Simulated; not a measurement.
# NaHCaGa, PBE0 with spin-orbit coupling: a self-consistent calculation at fixed positions

Program: an electronic-structure code (development build), plane waves with its own PAW datasets. The cell is a known structure type with other elements put in, then strained and with its atoms displaced. It was generated, and needn't be a real material.

## Input

Lengths are in Å, energies in eV and positions fractional. Keys for the starting density, mixing and convergence are left out.

```yaml
crystal:
  lattice:
    - [4.23414, -0.036957, 0.190397]
    - [-2.149076, 3.418611, -0.171738]
    - [0.224083, -0.104017, 4.904346]
  atoms:
    - { symbol: Na, position: [0.018711, 0.017102, 0.987792] }
    - { symbol: H, position: [0.592949, 0.297365, 0.873468] }
    - { symbol: Ca, position: [0.373908, 0.673093, 0.425958] }
    - { symbol: Ga, position: [0.67571, 0.332488, 0.551578] }
kpoints:
  mp_grid: { grid: [3, 3, 2], shift: [0, 0, 0] }
magnetization:
  noncollinear: true
  spin_orbit: true
scf:
  occupations: { method: fermi_dirac }
hamiltonian:
  pseudopotentials: { kind: paw_fr }
  xc: pbe0
basis:
  ecutwfc: 420
```

## Result

The hybrid ran on the mesh above. Its free energy and density were then corrected to a 5×5×4 mesh, by adding the change that a PBE run showed between the two meshes.

- Free energy: -7099.8270 eV per cell, -1774.9567 eV per atom (its zero depends on the PAW datasets)
- Valence electrons: 33
- k-points at the start of the run: 10
- Spin: spinor wavefunctions, with every site's spin moment under 0.01 μB

Electrons near each atom are the smooth valence density's integral over a sphere (radii in Å: Na 1.40, H 0.66, Ca 1.40, Ga 1.40). The spheres may overlap, only waves up to 11 Å⁻¹ are summed, and the values aren't ionic charges.

| Atom | Electrons |
|---|---|
| Na 1 | 8.36 |
| H 2 | 0.66 |
| Ca 3 | 8.85 |
| Ga 4 | 12.50 |

Long-wave Fourier components of the smooth valence density, as its integral over the cell times exp(-iG·r), in electrons:

| h k l | d, Å | Re | Im |
|---|---|---|---|
| 0 0 1 | 4.886 | -9.24 | 1.36 |
| 1 -1 0 | 3.610 | -0.57 | -3.12 |
| 1 0 0 | 3.561 | -2.49 | 3.98 |
| 0 1 0 | 3.397 | -0.88 | -4.59 |
| 1 -1 1 | 3.052 | 18.1 | 1.49 |
| 1 0 1 | 2.954 | 8.91 | -4.02 |
| 0 1 -1 | 2.847 | 7.61 | 1.80 |
| 1 0 -1 | 2.807 | 17.3 | -5.09 |
| 1 -1 -1 | 2.775 | 7.28 | 2.24 |
| 0 1 1 | 2.735 | 17.2 | 2.06 |
| 0 0 2 | 2.443 | 15.3 | 0.63 |
| 1 -1 2 | 2.124 | -4.57 | -0.46 |
| 2 -1 0 | 2.110 | 16.4 | -3.01 |
| 1 0 2 | 2.067 | 7.10 | 2.95 |

This state isn't known to be the ground state.
